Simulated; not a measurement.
# Pr3Mg3Pt3, PBE: a self-consistent calculation at fixed positions

Program: an electronic-structure code (development build), plane waves with its own PAW datasets. The cell is disordered. It was generated, and needn't be a real material.

## Input

Lengths are in Å, energies in eV and positions fractional. Keys for the starting density, mixing and convergence are left out.

```yaml
crystal:
  lattice:
    - [6.043037, -1.36569, 0.697449]
    - [1.069033, 6.039817, 0.052458]
    - [0.323473, -1.079994, 6.149118]
  atoms:
    - { symbol: Pr, position: [0.670002, 0.255378, 0.080951] }
    - { symbol: Pr, position: [0.003522, 0.003152, 0.392948] }
    - { symbol: Pr, position: [0.207155, 0.163334, 0.868963] }
    - { symbol: Mg, position: [0.243718, 0.679584, 0.927334] }
    - { symbol: Mg, position: [0.26981, 0.557285, 0.319074] }
    - { symbol: Mg, position: [0.655055, 0.787685, 0.727163] }
    - { symbol: Pt, position: [0.586973, 0.36144, 0.577176] }
    - { symbol: Pt, position: [0.969819, 0.486721, 0.673684] }
    - { symbol: Pt, position: [0.491597, 0.936114, 0.409466] }
kpoints:
  mp_grid: { grid: [3, 3, 3], shift: [0.0, 0.5, 0.0] }
magnetization:
  spin_polarized: false
scf:
  occupations: { method: fermi_dirac }
  lower_state_search: "off"
hamiltonian:
  pseudopotentials: { kind: paw }
  xc: pbe
basis:
  ecutwfc: 420
```

## Result

- Free energy: -64144.6330 eV per cell, -7127.1814 eV per atom (its zero depends on the PAW datasets)
- Energy extrapolated to zero smearing: -64143.9034 eV per cell
- Valence electrons: 123
- k-points at the start of the run: 14
- Spin: not polarised

Electrons near each atom are the smooth valence density's integral over a sphere (radii in Å: Pr 1.40, Mg 1.40, Pt 1.40). The spheres may overlap, only waves up to 11 Å⁻¹ are summed, and the values aren't ionic charges.

| Atom | Electrons |
|---|---|
| Pr 1 | 10.42 |
| Pr 2 | 10.41 |
| Pr 3 | 10.51 |
| Mg 4 | 9.04 |
| Mg 5 | 9.05 |
| Mg 6 | 9.09 |
| Pt 7 | 16.93 |
| Pt 8 | 16.95 |
| Pt 9 | 16.91 |

Long-wave Fourier components of the smooth valence density, as its integral over the cell times exp(-iG·r), in electrons:

| h k l | d, Å | Re | Im |
|---|---|---|---|
| 1 0 0 | 6.110 | -11.6 | -1.22 |
| 0 0 1 | 6.061 | -23.8 | 13.8 |
| 0 1 0 | 6.061 | -6.34 | -6.52 |
| 1 0 1 | 4.792 | 1.92 | -1.71 |
| 0 1 -1 | 4.640 | -2.20 | 16.2 |
| 1 -1 0 | 4.338 | -19.8 | 0.23 |
| 1 1 0 | 4.269 | 0.45 | 0.09 |
| 1 -1 1 | 4.019 | 11.1 | 5.92 |
| 0 1 1 | 4.003 | 1.06 | -19.1 |
| 1 0 -1 | 3.939 | 16.3 | -19.2 |
| 1 1 1 | 3.544 | 17.1 | -14.1 |
| 1 1 -1 | 3.439 | -3.31 | 19.6 |
| 1 -1 -1 | 3.182 | -6.48 | -0.74 |
| 2 0 0 | 3.055 | 7.47 | -17.9 |

This state isn't known to be the ground state.
